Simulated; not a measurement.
# Pt4In2Sr4, a composed functional: a self-consistent calculation at fixed positions

Program: an electronic-structure code (development build), plane waves with its own PAW datasets. The cell is strained, with displaced atoms. It was generated, and needn't be a real material.

## Input

Lengths are in Å, energies in eV and positions fractional. Keys for the starting density, mixing and convergence are left out.

```yaml
crystal:
  lattice:
    - [5.272789, 3.112135, 0.051595]
    - [5.116794, -2.84473, -0.122767]
    - [1.970198, -0.186069, -8.108936]
  atoms:
    - { symbol: Pt, position: [0.301079, 0.968129, 0.965133] }
    - { symbol: Pt, position: [0.960228, 0.723391, 0.52278] }
    - { symbol: Pt, position: [0.750052, 0.953118, 0.980185] }
    - { symbol: Pt, position: [0.953376, 0.365729, 0.497157] }
    - { symbol: In, position: [0.223344, 0.839098, 0.710984] }
    - { symbol: In, position: [0.866594, 0.052219, 0.28827] }
    - { symbol: Sr, position: [0.496503, 0.192575, 0.624552] }
    - { symbol: Sr, position: [0.838789, 0.498028, 0.891478] }
    - { symbol: Sr, position: [0.555961, 0.743158, 0.342623] }
    - { symbol: Sr, position: [0.166201, 0.544451, 0.163376] }
kpoints:
  mp_grid: { grid: [4, 4, 3], shift: [0.5, 0.5, 0.0] }
magnetization:
  spin_polarized: false
scf:
  occupations: { method: methfessel_paxton, width: 0.0557 }
  lower_state_search: "off"
hamiltonian:
  pseudopotentials: { kind: paw }
  xc:
    exchange: { pbe: { weight: 1.0, kappa: 0.584, mu: 0.1507 } }
    correlation: pbe
basis:
  ecutwfc: 420
```

## Result

- Free energy: -74709.2029 eV per cell, -7470.9203 eV per atom (its zero depends on the PAW datasets)
- Energy extrapolated to zero smearing: -74709.2028 eV per cell
- Valence electrons: 138
- k-points at the start of the run: 24
- Spin: not polarised

Electrons near each atom are the smooth valence density's integral over a sphere (radii in Å: Pt 1.40, In 1.40, Sr 1.40). The spheres may overlap, only waves up to 11 Å⁻¹ are summed, and the values aren't ionic charges.

| Atom | Electrons |
|---|---|
| Pt 1 | 16.95 |
| Pt 2 | 17.57 |
| Pt 3 | 16.94 |
| Pt 4 | 17.37 |
| In 5 | 11.54 |
| In 6 | 11.78 |
| Sr 7 | 8.13 |
| Sr 8 | 8.18 |
| Sr 9 | 8.22 |
| Sr 10 | 8.18 |

Long-wave Fourier components of the smooth valence density, as its integral over the cell times exp(-iG·r), in electrons:

| h k l | d, Å | Re | Im |
|---|---|---|---|
| 0 0 1 | 8.085 | -5.70 | 4.71 |
| 1 0 0 | 5.268 | 26.7 | 8.71 |
| 1 1 0 | 5.032 | -10.2 | 1.28 |
| 0 1 0 | 4.979 | 20.2 | 18.7 |
| 1 1 1 | 4.836 | 8.37 | -4.63 |
| 0 1 1 | 4.604 | 22.8 | 7.92 |
| 1 0 1 | 4.576 | -10.1 | -10.2 |
| 1 0 -1 | 4.268 | -31.3 | -1.54 |
| 0 0 2 | 4.042 | 31.3 | 5.77 |
| 0 1 -1 | 3.950 | 27.3 | 0.33 |
| 1 1 -1 | 3.868 | -5.71 | -0.42 |
| 1 1 2 | 3.613 | -6.02 | -3.94 |
| 0 1 2 | 3.438 | 0.32 | 8.35 |
| 1 0 2 | 3.332 | 0.09 | 10.3 |

This state isn't known to be the ground state.
